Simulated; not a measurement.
# Pb2Bi2Cl2O4, a composed functional: a self-consistent calculation at fixed positions

Program: an electronic-structure code (development build), plane waves with its own PAW datasets. The cell is a slab in vacuum. It was generated, and needn't be a real material.

## Input

Lengths are in Å, energies in eV and positions fractional. Keys for the starting density, mixing and convergence are left out.

```yaml
crystal:
  lattice:
    - [6.857711, 0.0, 0.0]
    - [2.367817, 5.186658, 0.0]
    - [0.0, 0.0, 21.22118491]
  atoms:
    - { symbol: Pb, position: [0.776518, 0.614232, 0.40814544] }
    - { symbol: Pb, position: [0.204013, 0.391328, 0.53441168] }
    - { symbol: Bi, position: [0.180127, 0.931181, 0.4042564] }
    - { symbol: Bi, position: [0.813564, 0.111224, 0.53732773] }
    - { symbol: Cl, position: [0.491698, 0.268319, 0.40054314] }
    - { symbol: Cl, position: [0.495223, 0.731002, 0.53721249] }
    - { symbol: O, position: [0.007899, 0.751456, 0.46831036] }
    - { symbol: O, position: [0.99615, 0.252854, 0.59945686] }
    - { symbol: O, position: [0.98975, 0.265052, 0.46773196] }
    - { symbol: O, position: [0.968923, 0.774388, 0.59819285] }
kpoints:
  mp_grid: { grid: [3, 4, 1], shift: [0.0, 0.5, 0.0] }
magnetization:
  spin_polarized: false
scf:
  occupations: { method: fermi_dirac, width: 0.0218 }
  lower_state_search: "off"
hamiltonian:
  pseudopotentials: { kind: paw }
  xc: { exchange: { pbe: 0.86, rpw86: 0.14 }, correlation: lda }
efield:
  axis: 3
  dipole_correction: true
basis:
  ecutwfc: 420
```

## Result

- Free energy: -53546.1123 eV per cell, -5354.6112 eV per atom (its zero depends on the PAW datasets)
- Energy extrapolated to zero smearing: -53546.1083 eV per cell
- Valence electrons: 96
- k-points at the start of the run: 6
- Spin: not polarised

Electrons near each atom are the smooth valence density's integral over a sphere (radii in Å: Pb 1.40, Bi 1.40, Cl 1.28, O 0.95). The spheres may overlap, only waves up to 11 Å⁻¹ are summed, and the values aren't ionic charges.

| Atom | Electrons |
|---|---|
| Pb 1 | 11.83 |
| Pb 2 | 11.88 |
| Bi 3 | 12.63 |
| Bi 4 | 12.71 |
| Cl 5 | 6.18 |
| Cl 6 | 6.14 |
| O 7 | 5.61 |
| O 8 | 5.45 |
| O 9 | 5.67 |
| O 10 | 5.41 |

Long-wave Fourier components of the smooth valence density, as the integral over the cell of the density times exp(-iG·r), in electrons:

| h k l | d, Å | Re | Im |
|---|---|---|---|
| 0 0 1 | 21.221 | -85.2 | -7.17 |
| 0 0 2 | 10.611 | 57.3 | 9.87 |
| 0 0 3 | 7.074 | -23.5 | -6.37 |
| 1 0 0 | 6.238 | 25.8 | 1.31 |
| 1 0 1 | 5.985 | -24.3 | 3.19 |
| 1 0 -1 | 5.985 | -22.0 | -5.55 |
| 1 0 2 | 5.378 | 17.9 | -5.40 |
| 1 0 -2 | 5.378 | 14.4 | 6.94 |
| 0 0 4 | 5.305 | -4.30 | -1.61 |
| 0 1 0 | 5.187 | 1.72 | -2.35 |
| 1 1 0 | 5.185 | 2.95 | -2.82 |
| 0 1 1 | 5.038 | 3.94 | 2.48 |
| 0 1 -1 | 5.038 | -6.19 | 3.48 |
| 1 1 1 | 5.037 | -8.21 | 1.38 |

This state isn't known to be the ground state.
